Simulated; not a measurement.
# Y2Se2Sb2, PBE: a self-consistent calculation at fixed positions

Program: an electronic-structure code (development build), plane waves with its own PAW datasets. The cell is a known structure type with other elements put in, at an estimated volume. It was generated, and needn't be a real material.

## Input

Lengths are in Å, energies in eV and positions fractional. Keys for the starting density, mixing and convergence are left out.

```yaml
crystal:
  lattice:
    - [4.635486, 0.0, 0.0]
    - [-2.317743, 4.014451, 0.0]
    - [-2.317743, 1.33815, 7.687155]
  atoms:
    - { symbol: "Y", position: [0.2412, 0.7588, 0.7236] }
    - { symbol: "Y", position: [0.7588, 0.2412, 0.2764] }
    - { symbol: Se, position: [0.372, 0.628, 0.116] }
    - { symbol: Se, position: [0.628, 0.372, 0.884] }
    - { symbol: Sb, position: [0.117, 0.883, 0.351] }
    - { symbol: Sb, position: [0.883, 0.117, 0.649] }
kpoints:
  mp_grid: { grid: [5, 5, 3], shift: [0.0, 0.0, 0.5] }
magnetization:
  spin_polarized: false
scf:
  occupations: { method: fermi_dirac }
  lower_state_search: "off"
hamiltonian:
  pseudopotentials: { kind: paw }
  xc: pbe
basis:
  ecutwfc: 420
```

## Result

- Free energy: -31605.9392 eV per cell, -5267.6565 eV per atom (its zero depends on the PAW datasets)
- Energy extrapolated to zero smearing: -31605.8434 eV per cell
- Valence electrons: 84
- k-points at the start of the run: 24
- Spin: not polarised

Electrons near each atom are the smooth valence density's integral over a sphere (radii in Å: Y 1.40, Se 1.40, Sb 1.40). The spheres may overlap, only waves up to 11 Å⁻¹ are summed, and the values aren't ionic charges.

| Atom | Electrons |
|---|---|
| Y 1 | 9.21 |
| Y 2 | 9.21 |
| Se 3 | 15.00 |
| Se 4 | 15.00 |
| Sb 5 | 13.41 |
| Sb 6 | 13.41 |

Long-wave Fourier components of the smooth valence density, as its integral over the cell times exp(-iG·r), in electrons:

| h k l | d, Å | Re | Im |
|---|---|---|---|
| 0 0 1 | 7.687 | 2.98 | 0.00 |
| 0 1 0 | 3.955 | -0.72 | 0.00 |
| 1 0 0 | 3.955 | -0.72 | 0.00 |
| 1 -1 -1 | 3.955 | -0.72 | 0.00 |
| 0 0 2 | 3.844 | -16.2 | 0.00 |
| 0 1 1 | 3.791 | -12.0 | 0.00 |
| 1 0 -1 | 3.791 | -12.0 | 0.00 |
| 1 -1 0 | 3.791 | -12.0 | 0.00 |
| 1 0 1 | 3.295 | -30.4 | 0.00 |
| 1 -1 -2 | 3.295 | -30.4 | 0.00 |
| 0 1 -1 | 3.295 | -30.4 | 0.00 |
| 0 1 2 | 3.028 | 1.46 | 0.00 |
| 1 0 -2 | 3.028 | 1.46 | 0.00 |
| 1 -1 1 | 3.028 | 1.46 | 0.00 |

This state isn't known to be the ground state.
